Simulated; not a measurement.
# Ir4Co2Sn4, r2SCAN: a self-consistent calculation at fixed positions

Program: an electronic-structure code (development build), plane waves with its own PAW datasets. The cell is a known structure type with other elements put in, at an estimated volume. It was generated, and needn't be a real material.

## Input

Lengths are in Å, energies in eV and positions fractional. Keys for the starting density, mixing and convergence are left out.

```yaml
crystal:
  lattice:
    - [4.155426, 0.0, 0.0]
    - [0.0, 4.155426, 0.0]
    - [0.0, 0.0, 9.276972]
  atoms:
    - { symbol: Ir, position: [0.0, 0.5, 0.6391] }
    - { symbol: Ir, position: [0.5, 0.0, 0.3609] }
    - { symbol: Co, position: [0.0, 0.5, 0.2434] }
    - { symbol: Co, position: [0.5, 0.0, 0.7566] }
    - { symbol: Sn, position: [0.0, 0.0, 0.5] }
    - { symbol: Sn, position: [0.5, 0.5, 0.5] }
    - { symbol: Ir, position: [0.0, 0.0, 0.0] }
    - { symbol: Ir, position: [0.5, 0.5, 0.0] }
    - { symbol: Sn, position: [0.0, 0.5, 0.894] }
    - { symbol: Sn, position: [0.5, 0.0, 0.106] }
kpoints:
  mp_grid: { grid: [4, 4, 2], shift: [0.0, 0.0, 0.5] }
magnetization:
  spin_polarized: false
scf:
  occupations: { method: fermi_dirac }
  lower_state_search: "off"
hamiltonian:
  pseudopotentials: { kind: paw }
  xc: r2scan
basis:
  ecutwfc: 500
```

## Result

- Free energy: -82198.3750 eV per cell, -8219.8375 eV per atom (its zero depends on the PAW datasets)
- Energy extrapolated to zero smearing: -82198.1836 eV per cell
- Valence electrons: 158
- k-points at the start of the run: 6
- Spin: not polarised

Electrons near each atom are the smooth valence density's integral over a sphere (radii in Å: Ir 1.40, Co 1.39, Sn 1.40). The spheres may overlap, only waves up to 11 Å⁻¹ are summed, and the values aren't ionic charges.

| Atom | Electrons |
|---|---|
| Ir 1 | 16.72 |
| Ir 2 | 16.72 |
| Co 3 | 16.10 |
| Co 4 | 16.10 |
| Sn 5 | 13.01 |
| Sn 6 | 13.01 |
| Ir 7 | 16.93 |
| Ir 8 | 16.93 |
| Sn 9 | 13.69 |
| Sn 10 | 13.69 |

Long-wave Fourier components of the smooth valence density, as its integral over the cell times exp(-iG·r), in electrons:

| h k l | d, Å | Re | Im |
|---|---|---|---|
| 0 0 1 | 9.277 | 7.25 | 0.00 |
| 0 0 2 | 4.638 | 19.4 | 0.00 |
| 0 1 1 | 3.792 | 0.00 | -2.76 |
| 0 1 -1 | 3.792 | 0.00 | 2.76 |
| 1 0 1 | 3.792 | 0.00 | 2.76 |
| 1 0 -1 | 3.792 | 0.00 | -2.76 |
| 0 1 2 | 3.095 | 0.00 | 6.26 |
| 0 1 -2 | 3.095 | 0.00 | -6.26 |
| 1 0 2 | 3.095 | 0.00 | -6.26 |
| 1 0 -2 | 3.095 | 0.00 | 6.26 |
| 0 0 3 | 3.092 | 11.7 | 0.00 |
| 1 1 0 | 2.938 | -24.8 | 0.00 |
| 1 -1 0 | 2.938 | -24.8 | 0.00 |
| 1 1 1 | 2.801 | 2.39 | 0.00 |

This state isn't known to be the ground state.
